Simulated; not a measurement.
# Ca2C2N4, PBE: a self-consistent calculation at fixed positions

Program: an electronic-structure code (development build), plane waves with its own PAW datasets. The cell is a slab in vacuum. It was generated, and needn't be a real material.

## Input

Lengths are in Å, energies in eV and positions fractional. Keys for the starting density, mixing and convergence are left out.

```yaml
crystal:
  lattice:
    - [5.147368, 0.0, 0.0]
    - [-1.492064, 3.673176, 0.0]
    - [0.0, 0.0, 18.174092]
  atoms:
    - { symbol: Ca, position: [0.018679, 0.926921, 0.031361] }
    - { symbol: Ca, position: [0.186523, 0.543929, 0.210693] }
    - { symbol: C, position: [0.622101, 0.258849, 0.127006] }
    - { symbol: C, position: [0.792654, 0.858745, 0.303246] }
    - { symbol: "N", position: [0.264712, 0.045047, 0.145911] }
    - { symbol: "N", position: [0.420942, 0.692859, 0.327944] }
    - { symbol: "N", position: [0.997258, 0.42982, 0.098332] }
    - { symbol: "N", position: [0.122502, 0.019748, 0.278926] }
kpoints:
  mp_grid: { grid: [4, 5, 1], shift: [0.5, 0.5, 0.0] }
magnetization:
  spin_polarized: false
scf:
  occupations: { method: fermi_dirac }
  lower_state_search: "off"
hamiltonian:
  pseudopotentials: { kind: paw }
  xc: pbe
basis:
  ecutwfc: 420
```

## Result

- Free energy: -5657.6798 eV per cell, -707.2100 eV per atom (its zero depends on the PAW datasets)
- Energy extrapolated to zero smearing: -5657.5809 eV per cell
- Valence electrons: 48
- k-points at the start of the run: 10
- Spin: not polarised

Electrons near each atom are the smooth valence density's integral over a sphere (radii in Å: Ca 1.40, C 1.06, N 1.02). The spheres may overlap, only waves up to 11 Å⁻¹ are summed, and the values aren't ionic charges.

| Atom | Electrons |
|---|---|
| Ca 1 | 8.53 |
| Ca 2 | 8.77 |
| C 3 | 3.21 |
| C 4 | 3.27 |
| N 5 | 4.56 |
| N 6 | 4.26 |
| N 7 | 4.59 |
| N 8 | 4.54 |

Long-wave Fourier components of the smooth valence density, as its integral over the cell times exp(-iG·r), in electrons:

| h k l | d, Å | Re | Im |
|---|---|---|---|
| 0 0 1 | 18.174 | 17.1 | -34.0 |
| 0 0 2 | 9.087 | -9.51 | -12.8 |
| 0 0 3 | 6.058 | 2.84 | -1.08 |
| 1 0 0 | 4.769 | 12.2 | -12.0 |
| 1 0 1 | 4.613 | -0.02 | -8.39 |
| 1 0 -1 | 4.613 | 21.3 | 2.29 |
| 0 0 4 | 4.543 | 1.29 | -9.14 |
| 1 0 2 | 4.223 | -0.21 | 0.60 |
| 1 0 -2 | 4.223 | 8.68 | 14.8 |
| 1 0 3 | 3.747 | 8.04 | 2.90 |
| 1 0 -3 | 3.747 | -2.06 | 6.46 |
| 0 1 0 | 3.673 | 3.60 | 4.28 |
| 1 -1 0 | 3.649 | 1.64 | -0.12 |
| 0 0 5 | 3.635 | -4.35 | -1.47 |

This state isn't known to be the ground state.
